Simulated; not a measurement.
# SrHfO3, PBE: a self-consistent calculation at fixed positions

Program: an electronic-structure code (development build), plane waves with its own PAW datasets. The cell is strained, with displaced atoms. It was generated, and needn't be a real material.

## Input

Lengths are in Å, energies in eV and positions fractional. Keys for the starting density, mixing and convergence are left out.

```yaml
crystal:
  lattice:
    - [4.050786, -0.013405, -0.109932]
    - [-0.013405, 4.114337, 0.020882]
    - [-0.109932, 0.020882, 4.133554]
  atoms:
    - { symbol: Sr, position: [0.95945, 0.004761, 0.991979] }
    - { symbol: Hf, position: [0.509283, 0.482633, 0.491174] }
    - { symbol: O, position: [0.497979, 0.514406, 0.009034] }
    - { symbol: O, position: [0.00441, 0.502022, 0.499154] }
    - { symbol: O, position: [0.499592, 0.965906, 0.48747] }
kpoints:
  mp_grid: { grid: [5, 5, 4], shift: [0.0, 0.5, 0.0] }
magnetization:
  spin_polarized: false
scf:
  occupations: { method: fermi_dirac, width: 0.022 }
  lower_state_search: "off"
hamiltonian:
  pseudopotentials: { kind: paw }
  xc: pbe
basis:
  ecutwfc: 420
```

## Result

- Free energy: -20976.5522 eV per cell, -4195.3104 eV per atom (its zero depends on the PAW datasets)
- Energy extrapolated to zero smearing: -20976.5522 eV per cell
- Valence electrons: 54
- k-points at the start of the run: 51
- Spin: not polarised

Electrons near each atom are the smooth valence density's integral over a sphere (radii in Å: Sr 1.40, Hf 1.40, O 0.95). The spheres may overlap, only waves up to 11 Å⁻¹ are summed, and the values aren't ionic charges.

| Atom | Electrons |
|---|---|
| Sr 1 | 7.99 |
| Hf 2 | 24.71 |
| O 3 | 5.76 |
| O 4 | 5.79 |
| O 5 | 5.77 |

Long-wave Fourier components of the smooth valence density, as the integral over the cell of the density times exp(-iG·r), in electrons:

| h k l | d, Å | Re | Im |
|---|---|---|---|
| 0 0 1 | 4.129 | -19.4 | -1.57 |
| 0 1 0 | 4.114 | -19.4 | -0.73 |
| 1 0 0 | 4.046 | -19.5 | 2.53 |
| 1 0 -1 | 2.971 | 17.1 | -1.55 |
| 0 1 1 | 2.929 | 17.1 | 2.23 |
| 0 1 -1 | 2.900 | 17.0 | 0.02 |
| 1 -1 0 | 2.894 | 16.6 | -0.11 |
| 1 1 0 | 2.876 | 16.8 | 0.72 |
| 1 0 1 | 2.815 | 16.4 | 1.89 |
| 1 -1 -1 | 2.422 | 0.22 | 3.51 |
| 1 1 -1 | 2.395 | 0.00 | 0.93 |
| 1 1 1 | 2.326 | -0.30 | -0.21 |
| 1 -1 1 | 2.321 | -0.21 | 2.29 |
| 0 0 2 | 2.064 | 24.6 | 1.79 |

This state isn't known to be the ground state.
